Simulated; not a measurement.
# Se8Cu2K2Y4, a composed functional: a self-consistent calculation at fixed positions

Program: an electronic-structure code (development build), plane waves with its own PAW datasets. The cell is a slab in vacuum. It was generated, and needn't be a real material.

## Input

Lengths are in Å, energies in eV and positions fractional. Keys for the starting density, mixing and convergence are left out.

```yaml
crystal:
  lattice:
    - [7.224558, 0.0, 0.0]
    - [1.106534, -3.800065, 0.0]
    - [0.0, 0.0, 29.19588578]
  atoms:
    - { symbol: Se, position: [0.132379, 0.424516, 0.29113691] }
    - { symbol: Se, position: [0.896596, 0.532028, 0.53688229] }
    - { symbol: Cu, position: [0.326017, 0.809695, 0.2974878], spin: 1.0 }
    - { symbol: Cu, position: [0.683021, 0.104589, 0.54167187], spin: 1.0 }
    - { symbol: K, position: [0.775067, 0.111406, 0.29692931] }
    - { symbol: K, position: [0.239341, 0.871575, 0.53662001] }
    - { symbol: Se, position: [0.554052, 0.719403, 0.36547772] }
    - { symbol: Se, position: [0.494493, 0.183315, 0.60637179] }
    - { symbol: Se, position: [0.487249, 0.237846, 0.46906593] }
    - { symbol: Se, position: [0.545061, 0.67767, 0.70886309] }
    - { symbol: Se, position: [0.024089, 0.972479, 0.41809837] }
    - { symbol: Se, position: [0.031532, 0.930722, 0.65849645] }
    - { symbol: "Y", position: [0.740151, 0.594784, 0.44397402] }
    - { symbol: "Y", position: [0.288636, 0.300032, 0.68646952] }
    - { symbol: "Y", position: [0.278827, 0.32756, 0.38519687] }
    - { symbol: "Y", position: [0.746781, 0.553862, 0.6226567] }
kpoints:
  mp_grid: { grid: [3, 5, 1], shift: [0.5, 0.5, 0.0] }
magnetization:
  spin_polarized: true
scf:
  occupations: { method: fermi_dirac, width: 0.0139 }
hamiltonian:
  pseudopotentials: { kind: paw }
  xc:
    exchange: { pbe: { weight: 1.0, kappa: 1.233, mu: 0.2629 } }
    correlation: pbesol
efield:
  axis: 3
  dipole_correction: true
basis:
  ecutwfc: 420
```

## Result

- Free energy: -76019.1980 eV per cell, -4751.1999 eV per atom (its zero depends on the PAW datasets)
- Energy extrapolated to zero smearing: -76019.1980 eV per cell
- Valence electrons: 228
- k-points at the start of the run: 8
- Spin: collinear, with every site's spin moment under 0.01 μB

Electrons near each atom are the smooth valence density's integral over a sphere (radii in Å: Se 1.40, Cu 1.40, K 1.40, Y 1.40). The spheres may overlap, only waves up to 11 Å⁻¹ are summed, and the values aren't ionic charges.

| Atom | Electrons |
|---|---|
| Se 1 | 15.12 |
| Se 2 | 15.23 |
| Cu 3 | 18.48 |
| Cu 4 | 18.71 |
| K 5 | 7.87 |
| K 6 | 7.89 |
| Se 7 | 15.29 |
| Se 8 | 15.35 |
| Se 9 | 15.25 |
| Se 10 | 15.14 |
| Se 11 | 15.18 |
| Se 12 | 15.16 |
| Y 13 | 8.92 |
| Y 14 | 8.89 |
| Y 15 | 8.87 |
| Y 16 | 8.94 |

Long-wave Fourier components of the smooth valence density, as its integral over the cell times exp(-iG·r), in electrons:

| h k l | d, Å | Re | Im |
|---|---|---|---|
| 0 0 1 | 29.196 | -150 | -8.94 |
| 0 0 2 | 14.598 | 8.34 | -0.30 |
| 0 0 3 | 9.732 | 48.9 | 15.4 |
| 0 0 4 | 7.299 | -3.57 | -13.0 |
| 1 0 0 | 6.936 | -25.3 | 0.98 |
| 1 0 1 | 6.749 | -7.48 | -23.5 |
| 1 0 -1 | 6.749 | 38.8 | -8.15 |
| 1 0 2 | 6.265 | 21.9 | 38.0 |
| 1 0 -2 | 6.265 | -19.4 | 37.7 |
| 0 0 5 | 5.839 | -36.9 | -2.58 |
| 1 0 3 | 5.649 | -11.0 | -24.1 |
| 1 0 -3 | 5.649 | -2.38 | -40.2 |
| 1 0 4 | 5.028 | 2.89 | 4.22 |
| 1 0 -4 | 5.028 | -2.55 | -1.24 |

This state isn't known to be the ground state.
